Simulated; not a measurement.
# F6Cs2MnK, LDA: a self-consistent calculation at fixed positions

Program: an electronic-structure code (development build), plane waves with its own PAW datasets. The cell is a slab in vacuum. It was generated, and needn't be a real material.

## Input

Lengths are in Å, energies in eV and positions fractional. Keys for the starting density, mixing and convergence are left out.

```yaml
crystal:
  lattice:
    - [6.113242, 0.0, 0.0]
    - [0.00611, 6.12191, 0.0]
    - [0.0, 0.0, 16.072261]
  atoms:
    - { symbol: F, position: [0.368377, 0.374992, 0.107926] }
    - { symbol: F, position: [0.889073, 0.882875, 0.055025] }
    - { symbol: F, position: [0.590133, 0.61662, 0.216047] }
    - { symbol: F, position: [0.589255, 0.18545, 0.210458] }
    - { symbol: F, position: [0.184766, 0.205445, 0.222637] }
    - { symbol: F, position: [0.188603, 0.589841, 0.236762] }
    - { symbol: Cs, position: [0.409107, 0.904479, 0.082516] }
    - { symbol: Cs, position: [0.86071, 0.381321, 0.076955] }
    - { symbol: Mn, position: [0.379536, 0.431967, 0.220577] }
    - { symbol: K, position: [0.890886, 0.906184, 0.212436] }
kpoints:
  mp_grid: { grid: [3, 3, 1], shift: [0.5, 0.0, 0.0] }
magnetization:
  spin_polarized: false
scf:
  occupations: { method: fermi_dirac }
  lower_state_search: "off"
hamiltonian:
  pseudopotentials: { kind: paw }
  xc: lda
basis:
  ecutwfc: 420
```

## Result

- Free energy: -21115.1481 eV per cell, -2111.5148 eV per atom (its zero depends on the PAW datasets)
- Energy extrapolated to zero smearing: -21114.9719 eV per cell
- Valence electrons: 84
- k-points at the start of the run: 5
- Spin: not polarised

Electrons near each atom are the smooth valence density's integral over a sphere (radii in Å: F 0.96, Cs 1.40, Mn 1.40, K 1.40). The spheres may overlap, only waves up to 11 Å⁻¹ are summed, and the values aren't ionic charges.

| Atom | Electrons |
|---|---|
| F 1 | 6.69 |
| F 2 | 6.63 |
| F 3 | 6.76 |
| F 4 | 6.68 |
| F 5 | 6.71 |
| F 6 | 6.92 |
| Cs 7 | 6.68 |
| Cs 8 | 6.67 |
| Mn 9 | 17.39 |
| K 10 | 7.87 |

Long-wave Fourier components of the smooth valence density, as its integral over the cell times exp(-iG·r), in electrons:

| h k l | d, Å | Re | Im |
|---|---|---|---|
| 0 0 1 | 16.072 | 36.7 | -65.4 |
| 0 0 2 | 8.036 | -30.8 | -42.1 |
| 0 1 0 | 6.122 | -10.9 | -6.93 |
| 1 0 0 | 6.113 | -10.6 | -8.56 |
| 0 1 1 | 5.721 | -7.32 | 11.2 |
| 0 1 -1 | 5.721 | 7.77 | -14.0 |
| 1 0 1 | 5.714 | -12.5 | 12.7 |
| 1 0 -1 | 5.714 | 8.60 | -10.4 |
| 0 0 3 | 5.357 | -23.5 | 14.7 |
| 0 1 2 | 4.870 | 9.33 | 10.7 |
| 0 1 -2 | 4.870 | 18.9 | 3.91 |
| 1 0 2 | 4.865 | 9.37 | 19.3 |
| 1 0 -2 | 4.865 | 13.5 | 5.88 |
| 1 1 0 | 4.328 | 4.21 | 22.6 |

This state isn't known to be the ground state.
